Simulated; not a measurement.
# TmS2Rb, PBE: a self-consistent calculation at fixed positions

Program: an electronic-structure code (development build), plane waves with its own PAW datasets. The cell is a crystal's, with a point defect. It was generated, and needn't be a real material.

## Input

Lengths are in Å, energies in eV and positions fractional. Keys for the starting density, mixing and convergence are left out.

```yaml
crystal:
  lattice:
    - [2.030748, 3.584923, 0.119268]
    - [-2.068448, 3.606689, 0.054811]
    - [0.131222, -2.212189, 7.391115]
  atoms:
    - { symbol: Tm, position: [0.496142, 0.471134, 0.461381] }
    - { symbol: S, position: [0.211786, 0.223358, 0.660216] }
    - { symbol: S, position: [0.830354, 0.705059, 0.311319] }
    - { symbol: Rb, position: [0.001651, 0.961784, 0.003251] }
kpoints:
  mp_grid: { grid: [5, 5, 3], shift: [0.5, 0.5, 0.0] }
magnetization:
  spin_polarized: false
scf:
  occupations: { method: fermi_dirac }
  lower_state_search: "off"
hamiltonian:
  pseudopotentials: { kind: paw }
  xc: pbe
basis:
  ecutwfc: 420
```

## Result

- Free energy: -17988.8929 eV per cell, -4497.2232 eV per atom (its zero depends on the PAW datasets)
- Energy extrapolated to zero smearing: -17988.6855 eV per cell
- Valence electrons: 44
- k-points at the start of the run: 38
- Spin: not polarised

Electrons near each atom are the smooth valence density's integral over a sphere (radii in Å: Tm 1.40, S 1.32, Rb 1.40). The spheres may overlap, only waves up to 11 Å⁻¹ are summed, and the values aren't ionic charges.

| Atom | Electrons |
|---|---|
| Tm 1 | 20.89 |
| S 2 | 5.28 |
| S 3 | 5.47 |
| Rb 4 | 7.47 |

Long-wave Fourier components of the smooth valence density, as the integral over the cell of the density times exp(-iG·r), in electrons:

| h k l | d, Å | Re | Im |
|---|---|---|---|
| 0 0 1 | 7.440 | -17.8 | -5.64 |
| 0 0 2 | 3.720 | 16.5 | 7.20 |
| 0 1 0 | 3.530 | -12.3 | -1.94 |
| 1 0 0 | 3.526 | -9.51 | -0.77 |
| 1 1 -1 | 3.520 | -11.1 | 1.83 |
| 1 1 0 | 3.470 | 15.0 | 4.00 |
| 0 1 -1 | 3.410 | 15.9 | -0.56 |
| 1 0 -1 | 3.326 | 14.8 | -2.15 |
| 1 0 1 | 3.063 | 23.3 | 3.88 |
| 0 1 1 | 3.007 | 23.2 | 8.94 |
| 1 1 -2 | 2.955 | 23.1 | -3.57 |
| 1 1 1 | 2.869 | -6.56 | -5.18 |
| 0 1 -2 | 2.796 | -6.81 | 5.75 |
| 1 0 -2 | 2.707 | -7.41 | 5.94 |

This state isn't known to be the ground state. Spin polarisation was switched off, and a magnetic state may lie much lower.
